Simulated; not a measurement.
# Co3NF3, r2SCAN: a self-consistent calculation at fixed positions

Program: an electronic-structure code (development build), plane waves with its own PAW datasets. The cell is a known structure type with other elements put in, then strained and with its atoms displaced. It was generated, and needn't be a real material.

## Input

Lengths are in Å, energies in eV and positions fractional. Keys for the starting density, mixing and convergence are left out.

```yaml
crystal:
  lattice:
    - [3.970072, -0.002787, -0.000679]
    - [-0.002787, 3.967207, 0.000145]
    - [-0.000679, 0.000145, 3.963799]
  atoms:
    - { symbol: Co, position: [0.0066, 0.509828, 0.506059] }
    - { symbol: Co, position: [0.487567, 0.016619, 0.49481] }
    - { symbol: Co, position: [0.494134, 0.498173, 0.009988] }
    - { symbol: "N", position: [0.490788, 0.495647, 0.506917] }
    - { symbol: F, position: [0.505718, 0.00983, 0.002327] }
    - { symbol: F, position: [0.004492, 0.489478, 0.993599] }
    - { symbol: F, position: [0.006648, 0.007732, 0.503238] }
kpoints:
  mp_grid: { grid: [5, 5, 5], shift: [0.0, 0.5, 0.0] }
magnetization:
  spin_polarized: false
scf:
  occupations: { method: fermi_dirac }
  lower_state_search: "off"
hamiltonian:
  pseudopotentials: { kind: paw }
  xc: r2scan
basis:
  ecutwfc: 500
```

## Result

- Free energy: -18204.4676 eV per cell, -2600.6382 eV per atom (its zero depends on the PAW datasets)
- Energy extrapolated to zero smearing: -18204.3689 eV per cell
- Valence electrons: 77
- k-points at the start of the run: 63
- Spin: not polarised

Electrons near each atom are the smooth valence density's integral over a sphere (radii in Å: Co 1.39, N 1.02, F 0.96). The spheres may overlap, only waves up to 11 Å⁻¹ are summed, and the values aren't ionic charges.

| Atom | Electrons |
|---|---|
| Co 1 | 17.32 |
| Co 2 | 17.35 |
| Co 3 | 17.31 |
| N 4 | 5.09 |
| F 5 | 6.82 |
| F 6 | 6.82 |
| F 7 | 6.82 |

Long-wave Fourier components of the smooth valence density, as its integral over the cell times exp(-iG·r), in electrons:

| h k l | d, Å | Re | Im |
|---|---|---|---|
| 1 0 0 | 3.970 | -12.1 | -2.65 |
| 0 1 0 | 3.967 | -12.2 | -1.94 |
| 0 0 1 | 3.964 | -12.1 | -0.35 |
| 1 -1 0 | 2.808 | -13.8 | -1.65 |
| 1 0 -1 | 2.805 | -14.0 | -0.41 |
| 1 0 1 | 2.805 | -14.1 | 3.34 |
| 1 1 0 | 2.804 | -14.0 | 2.29 |
| 0 1 1 | 2.804 | -14.0 | -0.36 |
| 0 1 -1 | 2.804 | -13.9 | 0.47 |
| 1 -1 -1 | 2.292 | 15.9 | 3.31 |
| 1 -1 1 | 2.291 | 15.8 | 2.00 |
| 1 1 -1 | 2.289 | 16.0 | 0.22 |
| 1 1 1 | 2.289 | 16.0 | -1.07 |
| 2 0 0 | 1.985 | 42.5 | 0.82 |

This state isn't known to be the ground state.
